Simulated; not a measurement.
# OSi2Ru3, PBE: a self-consistent calculation at fixed positions

Program: an electronic-structure code (development build), plane waves with its own PAW datasets. The cell is disordered. It was generated, and needn't be a real material.

## Input

Lengths are in Å, energies in eV and positions fractional. Keys for the starting density, mixing and convergence are left out.

```yaml
crystal:
  lattice:
    - [4.321324, 0.08869, -0.180329]
    - [0.18033, 4.151517, -0.484344]
    - [0.530467, 0.134327, 4.5672]
  atoms:
    - { symbol: O, position: [0.760775, 0.92314, 0.412393] }
    - { symbol: Si, position: [0.15235, 0.010855, 0.098006] }
    - { symbol: Si, position: [0.644456, 0.025263, 0.915586] }
    - { symbol: Ru, position: [0.878606, 0.526287, 0.07131] }
    - { symbol: Ru, position: [0.211919, 0.977132, 0.59019] }
    - { symbol: Ru, position: [0.591257, 0.45184, 0.584602] }
kpoints:
  mp_grid: { grid: [4, 4, 4], shift: [0.0, 0.0, 0.0] }
magnetization:
  spin_polarized: false
scf:
  occupations: { method: fermi_dirac, width: 0.1069 }
  lower_state_search: "off"
hamiltonian:
  pseudopotentials: { kind: paw }
  xc: pbe
basis:
  ecutwfc: 420
```

## Result

- Free energy: -19470.3094 eV per cell, -3245.0516 eV per atom (its zero depends on the PAW datasets)
- Energy extrapolated to zero smearing: -19470.2023 eV per cell
- Valence electrons: 62
- k-points at the start of the run: 36
- Spin: not polarised

Electrons near each atom are the smooth valence density's integral over a sphere (radii in Å: O 0.95, Si 1.40, Ru 1.40). The spheres may overlap, only waves up to 11 Å⁻¹ are summed, and the values aren't ionic charges.

| Atom | Electrons |
|---|---|
| O 1 | 5.59 |
| Si 2 | 4.20 |
| Si 3 | 3.99 |
| Ru 4 | 15.38 |
| Ru 5 | 15.36 |
| Ru 6 | 15.09 |

Long-wave Fourier components of the smooth valence density, as its integral over the cell times exp(-iG·r), in electrons:

| h k l | d, Å | Re | Im |
|---|---|---|---|
| 0 0 1 | 4.570 | -10.6 | 4.88 |
| 1 0 0 | 4.302 | 1.72 | 8.15 |
| 0 1 0 | 4.158 | -3.06 | 1.94 |
| 1 0 1 | 3.266 | 18.7 | -1.03 |
| 0 1 -1 | 3.217 | -13.1 | -1.75 |
| 1 1 0 | 3.108 | 3.32 | -13.5 |
| 1 0 -1 | 3.014 | 4.44 | 12.6 |
| 0 1 1 | 2.951 | -7.68 | 3.26 |
| 1 -1 0 | 2.884 | 3.30 | -20.3 |
| 1 1 -1 | 2.578 | -18.7 | -7.99 |
| 1 -1 1 | 2.575 | -5.29 | 7.27 |
| 1 1 1 | 2.562 | -9.61 | 10.2 |
| 1 -1 -1 | 2.322 | -15.6 | -0.40 |
| 0 0 2 | 2.285 | 12.7 | -15.0 |

This state isn't known to be the ground state.
